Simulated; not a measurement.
# O6Se2Ag6N2, a composed functional: a self-consistent calculation at fixed positions

Program: an electronic-structure code (development build), plane waves with its own PAW datasets. The cell matches entry 7109279 of the Crystallography Open Database, at 0.985 times its volume per atom.

## Input

Lengths are in Å, energies in eV and positions fractional. Keys for the starting density, mixing and convergence are left out.

```yaml
crystal:
  lattice:
    - [4.209726, 2.430487, 3.77161]
    - [-4.209726, 2.430487, 3.77161]
    - [0.0, -4.860975, 3.77161]
  atoms:
    - { symbol: O, position: [0.1848, 0.1373, 0.8483] }
    - { symbol: O, position: [0.8483, 0.1848, 0.1373] }
    - { symbol: O, position: [0.1373, 0.8483, 0.1848] }
    - { symbol: O, position: [0.3483, 0.6373, 0.6848] }
    - { symbol: O, position: [0.6373, 0.6848, 0.3483] }
    - { symbol: O, position: [0.6848, 0.3483, 0.6373] }
    - { symbol: Se, position: [0.0, 0.0, 0.0] }
    - { symbol: Se, position: [0.5, 0.5, 0.5] }
    - { symbol: Ag, position: [0.9859, 0.8343, 0.5198] }
    - { symbol: Ag, position: [0.5198, 0.9859, 0.8343] }
    - { symbol: Ag, position: [0.8343, 0.5198, 0.9859] }
    - { symbol: Ag, position: [0.0198, 0.3343, 0.4859] }
    - { symbol: Ag, position: [0.3343, 0.4859, 0.0198] }
    - { symbol: Ag, position: [0.4859, 0.0198, 0.3343] }
    - { symbol: "N", position: [0.8523, 0.8523, 0.8523] }
    - { symbol: "N", position: [0.3523, 0.3523, 0.3523] }
kpoints:
  mp_grid: { grid: [3, 3, 3], shift: [0.5, 0.5, 0.5] }
magnetization:
  spin_polarized: false
scf:
  occupations: { method: cold, width: 0.2482 }
  lower_state_search: "off"
hamiltonian:
  pseudopotentials: { kind: paw }
  xc: { exchange: { slater: 0.26, pbe: 0.74 }, correlation: vwn5 }
basis:
  ecutwfc: 420
```

## Result

- Free energy: -60705.0825 eV per cell, -3794.0677 eV per atom (its zero depends on the PAW datasets)
- Energy extrapolated to zero smearing: -60705.0825 eV per cell
- Valence electrons: 192
- k-points at the start of the run: 6
- Spin: not polarised

Electrons near each atom are the smooth valence density's integral over a sphere (radii in Å: O 0.95, Se 1.40, Ag 1.40, N 1.02). The spheres may overlap, only waves up to 11 Å⁻¹ are summed, and the values aren't ionic charges.

| Atom | Electrons |
|---|---|
| O 1 | 5.78 |
| O 2 | 5.78 |
| O 3 | 5.78 |
| O 4 | 5.78 |
| O 5 | 5.78 |
| O 6 | 5.78 |
| Se 7 | 17.98 |
| Se 8 | 17.98 |
| Ag 9 | 18.02 |
| Ag 10 | 18.02 |
| Ag 11 | 18.02 |
| Ag 12 | 18.02 |
| Ag 13 | 18.02 |
| Ag 14 | 18.02 |
| N 15 | 5.11 |
| N 16 | 5.11 |

Long-wave Fourier components of the smooth valence density, as the integral over the cell of the density times exp(-iG·r), in electrons:

| h k l | d, Å | Re | Im |
|---|---|---|---|
| 0 1 1 | 4.470 | 2.62 | 2.08 |
| 1 1 0 | 4.470 | 2.62 | 2.08 |
| 1 0 1 | 4.470 | 2.62 | 2.08 |
| 0 1 -1 | 4.210 | 11.3 | 0.00 |
| 1 0 -1 | 4.210 | 11.3 | 0.00 |
| 1 -1 0 | 4.210 | 11.3 | 0.00 |
| 0 2 0 | 3.064 | 46.6 | 20.2 |
| 0 0 2 | 3.064 | 46.6 | 20.2 |
| 2 0 0 | 3.064 | 46.6 | 20.2 |
| 0 1 2 | 2.809 | -33.9 | 18.0 |
| 0 2 1 | 2.809 | 33.9 | -18.0 |
| 1 2 0 | 2.809 | -33.9 | 18.0 |
| 2 1 0 | 2.809 | 33.9 | -18.0 |
| 1 0 2 | 2.809 | 33.9 | -18.0 |

This state isn't known to be the ground state.
